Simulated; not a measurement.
# As8Nd4, PBE: a self-consistent calculation at fixed positions

Program: an electronic-structure code (development build), plane waves with its own PAW datasets. The cell is a slab in vacuum. It was generated, and needn't be a real material.

## Input

Lengths are in Å, energies in eV and positions fractional. Keys for the starting density, mixing and convergence are left out.

```yaml
crystal:
  lattice:
    - [6.63211, 0.0, 0.0]
    - [0.086771, 10.017505, 0.0]
    - [0.0, 0.0, 15.970748]
  atoms:
    - { symbol: As, position: [0.618259, 0.16033, 0.069454] }
    - { symbol: As, position: [0.170799, 0.315969, 0.058709] }
    - { symbol: As, position: [0.329266, 0.85298, 0.177204] }
    - { symbol: As, position: [0.861288, 0.722753, 0.20635] }
    - { symbol: As, position: [0.394932, 0.484919, 0.212242] }
    - { symbol: As, position: [0.855192, 0.093755, 0.173452] }
    - { symbol: As, position: [0.646269, 0.544112, 0.047349] }
    - { symbol: As, position: [0.105035, 0.982403, 0.084778] }
    - { symbol: Nd, position: [0.32474, 0.171674, 0.197632] }
    - { symbol: Nd, position: [0.840153, 0.421697, 0.178371] }
    - { symbol: Nd, position: [0.672285, 0.885295, 0.053411] }
    - { symbol: Nd, position: [0.172594, 0.67158, 0.067114] }
kpoints:
  mp_grid: { grid: [3, 2, 1], shift: [0.5, 0.0, 0.0] }
magnetization:
  spin_polarized: false
scf:
  occupations: { method: fermi_dirac }
  lower_state_search: "off"
hamiltonian:
  pseudopotentials: { kind: paw }
  xc: pbe
basis:
  ecutwfc: 420
```

## Result

- Free energy: -68169.0074 eV per cell, -5680.7506 eV per atom (its zero depends on the PAW datasets)
- Energy extrapolated to zero smearing: -68167.7882 eV per cell
- Valence electrons: 176
- k-points at the start of the run: 4
- Spin: not polarised

Electrons near each atom are the smooth valence density's integral over a sphere (radii in Å: As 1.40, Nd 1.40). The spheres may overlap, only waves up to 11 Å⁻¹ are summed, and the values aren't ionic charges.

| Atom | Electrons |
|---|---|
| As 1 | 14.10 |
| As 2 | 13.77 |
| As 3 | 14.04 |
| As 4 | 13.76 |
| As 5 | 13.75 |
| As 6 | 14.10 |
| As 7 | 13.81 |
| As 8 | 14.10 |
| Nd 9 | 11.56 |
| Nd 10 | 11.53 |
| Nd 11 | 11.54 |
| Nd 12 | 11.52 |

Long-wave Fourier components of the smooth valence density, as its integral over the cell times exp(-iG·r), in electrons:

| h k l | d, Å | Re | Im |
|---|---|---|---|
| 0 0 1 | 15.971 | 110 | -113 |
| 0 1 0 | 10.018 | 4.34 | -1.11 |
| 0 1 1 | 8.486 | 5.78 | -4.56 |
| 0 1 -1 | 8.486 | 6.94 | 0.91 |
| 0 0 2 | 7.985 | -2.82 | -111 |
| 1 0 0 | 6.632 | -0.31 | 0.09 |
| 0 1 2 | 6.244 | 0.81 | -13.4 |
| 0 1 -2 | 6.244 | 7.01 | 9.54 |
| 1 0 1 | 6.125 | -2.56 | 0.46 |
| 1 0 -1 | 6.125 | 2.44 | 3.76 |
| 1 1 0 | 5.552 | 5.83 | 2.32 |
| 1 -1 0 | 5.508 | 11.6 | -5.48 |
| 0 0 3 | 5.324 | -37.5 | -35.7 |
| 1 1 1 | 5.244 | 4.98 | -5.61 |

This state isn't known to be the ground state.
